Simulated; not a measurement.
# NCu2, a composed functional: a self-consistent calculation at fixed positions

Program: an electronic-structure code (development build), plane waves with its own PAW datasets. The cell is a known structure type with other elements put in, at an estimated volume. It was generated, and needn't be a real material.

## Input

Lengths are in Å, energies in eV and positions fractional. Keys for the starting density, mixing and convergence are left out.

```yaml
crystal:
  lattice:
    - [1.84424099, 3.1943184, 0.0]
    - [-1.84424099, 3.1943184, 0.0]
    - [0.0, 0.0, 3.24195977]
  atoms:
    - { symbol: "N", position: [0.0, 0.0, 0.0] }
    - { symbol: Cu, position: [0.3333, 0.3334, 0.5] }
    - { symbol: Cu, position: [0.6666, 0.6667, 0.5] }
kpoints:
  mp_grid: { grid: [6, 6, 6], shift: [0.0, 0.0, 0.5] }
magnetization:
  spin_polarized: false
scf:
  occupations: { method: fermi_dirac }
  lower_state_search: "off"
hamiltonian:
  pseudopotentials: { kind: paw }
  xc: { exchange: { rpw86: 0.45, pbe: 0.55 }, correlation: lyp }
basis:
  ecutwfc: 420
```

## Result

- Free energy: -13657.7737 eV per cell, -4552.5912 eV per atom (its zero depends on the PAW datasets)
- Energy extrapolated to zero smearing: -13657.7255 eV per cell
- Valence electrons: 43
- k-points at the start of the run: 39
- Spin: not polarised

Electrons near each atom are the smooth valence density's integral over a sphere (radii in Å: N 1.02, Cu 1.40). The spheres may overlap, only waves up to 11 Å⁻¹ are summed, and the values aren't ionic charges.

| Atom | Electrons |
|---|---|
| N 1 | 4.31 |
| Cu 2 | 18.86 |
| Cu 3 | 18.86 |

Long-wave Fourier components of the smooth valence density, as its integral over the cell times exp(-iG·r), in electrons:

| h k l | d, Å | Re | Im |
|---|---|---|---|
| 0 0 1 | 3.242 | -26.5 | 0.00 |
| 0 1 0 | 3.194 | -11.5 | 0.00 |
| 1 0 0 | 3.194 | -11.5 | 0.00 |
| 1 1 0 | 3.194 | -11.4 | 0.00 |
| 0 1 1 | 2.275 | 14.9 | 0.00 |
| 0 1 -1 | 2.275 | 14.9 | 0.00 |
| 1 0 1 | 2.275 | 14.9 | 0.00 |
| 1 0 -1 | 2.275 | 14.9 | 0.00 |
| 1 1 1 | 2.275 | 14.9 | 0.00 |
| 1 1 -1 | 2.275 | 14.9 | 0.00 |
| 1 -1 0 | 1.844 | 23.0 | 0.01 |
| 1 2 0 | 1.844 | 23.0 | -0.01 |
| 2 1 0 | 1.844 | 23.0 | 0.01 |
| 0 0 2 | 1.621 | 20.1 | 0.00 |

This state isn't known to be the ground state.
